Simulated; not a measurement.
# P8Al2, PBE: a self-consistent calculation at fixed positions

Program: an electronic-structure code (development build), plane waves with its own PAW datasets. The cell is a known structure type with other elements put in, at an estimated volume. It was generated, and needn't be a real material.

## Input

Lengths are in Å, energies in eV and positions fractional. Keys for the starting density, mixing and convergence are left out.

```yaml
crystal:
  lattice:
    - [5.048698, 0.0, 0.0]
    - [0.0, 4.990791, 0.0]
    - [-1.112196, 0.0, 7.302357]
  atoms:
    - { symbol: P, position: [0.7481, 0.2928, 0.7461] }
    - { symbol: P, position: [0.2519, 0.7928, 0.7539] }
    - { symbol: P, position: [0.2519, 0.7072, 0.2539] }
    - { symbol: P, position: [0.7481, 0.2072, 0.2461] }
    - { symbol: P, position: [0.6036, 0.8904, 0.4013] }
    - { symbol: P, position: [0.3964, 0.3904, 0.0987] }
    - { symbol: P, position: [0.3964, 0.1096, 0.5987] }
    - { symbol: P, position: [0.6036, 0.6096, 0.9013] }
    - { symbol: Al, position: [0.0, 0.0, 0.0] }
    - { symbol: Al, position: [0.0, 0.5, 0.5] }
kpoints:
  mp_grid: { grid: [4, 4, 3], shift: [0.0, 0.5, 0.0] }
magnetization:
  spin_polarized: false
scf:
  occupations: { method: fermi_dirac }
  lower_state_search: "off"
hamiltonian:
  pseudopotentials: { kind: paw }
  xc: pbe
total_charge: 1
basis:
  ecutwfc: 420
```

## Result

- Free energy: -7129.5475 eV per cell, -712.9548 eV per atom (its zero depends on the PAW datasets)
- Energy extrapolated to zero smearing: -7129.4870 eV per cell
- Valence electrons: 45
- k-points at the start of the run: 14
- Spin: not polarised

Electrons near each atom are the smooth valence density's integral over a sphere (radii in Å: P 1.39, Al 1.40). The spheres may overlap, only waves up to 11 Å⁻¹ are summed, and the values aren't ionic charges.

| Atom | Electrons |
|---|---|
| P 1 | 4.81 |
| P 2 | 4.81 |
| P 3 | 4.81 |
| P 4 | 4.81 |
| P 5 | 4.89 |
| P 6 | 4.89 |
| P 7 | 4.89 |
| P 8 | 4.89 |
| Al 9 | 1.89 |
| Al 10 | 1.89 |

Long-wave Fourier components of the smooth valence density, as its integral over the cell times exp(-iG·r), in electrons:

| h k l | d, Å | Re | Im |
|---|---|---|---|
| 1 0 0 | 4.991 | -7.69 | 0.00 |
| 0 1 1 | 4.120 | -4.65 | 0.00 |
| 0 1 -1 | 4.120 | -4.65 | 0.00 |
| 0 0 2 | 3.651 | -4.95 | 0.00 |
| 1 1 0 | 3.529 | 5.51 | 0.00 |
| 1 -1 0 | 3.529 | -5.51 | 0.00 |
| 1 1 -1 | 3.319 | 1.01 | 0.00 |
| 1 -1 -1 | 3.319 | 1.01 | 0.00 |
| 1 0 -2 | 3.184 | 3.32 | 0.00 |
| 1 1 1 | 3.053 | 8.45 | 0.00 |
| 1 -1 1 | 3.053 | 8.45 | 0.00 |
| 0 1 2 | 2.947 | -4.31 | 0.00 |
| 0 1 -2 | 2.947 | 4.31 | 0.00 |
| 1 0 2 | 2.756 | -3.91 | 0.00 |

This state isn't known to be the ground state.
